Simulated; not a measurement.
# Re, a composed functional: a self-consistent calculation at fixed positions

Program: an electronic-structure code (development build), plane waves with its own PAW datasets. The system is an isolated atom, molecule or cluster in a periodic box.

## Input

Lengths are in Å, energies in eV and positions fractional. Keys for the starting density, mixing and convergence are left out.

```yaml
crystal:
  lattice:
    - [10.715865, 0.0, 0.0]
    - [0.0, 10.932664, 0.0]
    - [0.0, 0.0, 11.391532]
  atoms:
    - { symbol: Re, position: [0.5, 0.5, 0.5], spin: 5.0 }
kpoints:
  mp_grid: { grid: [1, 1, 1], shift: [0.0, 0.0, 0.0] }
magnetization:
  spin_polarized: true
scf:
  occupations: { method: gaussian, width: 0.0943 }
hamiltonian:
  pseudopotentials: { kind: paw }
  xc:
    exchange: { pbe: { weight: 1.0, kappa: 0.685, mu: 0.1845 } }
    correlation: pbe
basis:
  ecutwfc: 420
```

## Result

- Free energy: -10804.5399 eV per cell, -10804.5399 eV per atom (its zero depends on the PAW datasets)
- Energy extrapolated to zero smearing: -10804.5399 eV per cell
- Valence electrons: 15
- k-points at the start of the run: 1
- Spin: collinear
- Total spin moment of the cell: about 5.0 μB

Electrons near each atom are the smooth valence density's integral over a sphere (radii in Å: Re 1.40). The spheres may overlap, only waves up to 11 Å⁻¹ are summed, and the values aren't ionic charges. The spin moments are the program's own, from other spheres that don't overlap.

| Atom | Electrons | Spin moment, μB |
|---|---|---|
| Re 1 | 12.91 | 5.00 |

Long-wave Fourier components of the smooth valence density, as its integral over the cell times exp(-iG·r), in electrons:

| h k l | d, Å | Re | Im |
|---|---|---|---|
| 0 0 1 | 11.392 | -14.2 | 0.00 |
| 0 1 0 | 10.933 | -14.2 | 0.00 |
| 1 0 0 | 10.716 | -14.1 | 0.00 |
| 0 1 1 | 7.888 | 13.5 | 0.00 |
| 0 1 -1 | 7.888 | 13.5 | 0.00 |
| 1 0 1 | 7.805 | 13.5 | 0.00 |
| 1 0 -1 | 7.805 | 13.5 | 0.00 |
| 1 1 0 | 7.653 | 13.4 | 0.00 |
| 1 -1 0 | 7.653 | 13.4 | 0.00 |
| 1 1 1 | 6.352 | -12.8 | 0.00 |
| 1 1 -1 | 6.352 | -12.8 | 0.00 |
| 1 -1 1 | 6.352 | -12.8 | 0.00 |
| 1 -1 -1 | 6.352 | -12.8 | 0.00 |
| 0 0 2 | 5.696 | 12.3 | 0.00 |

This state isn't known to be the ground state.
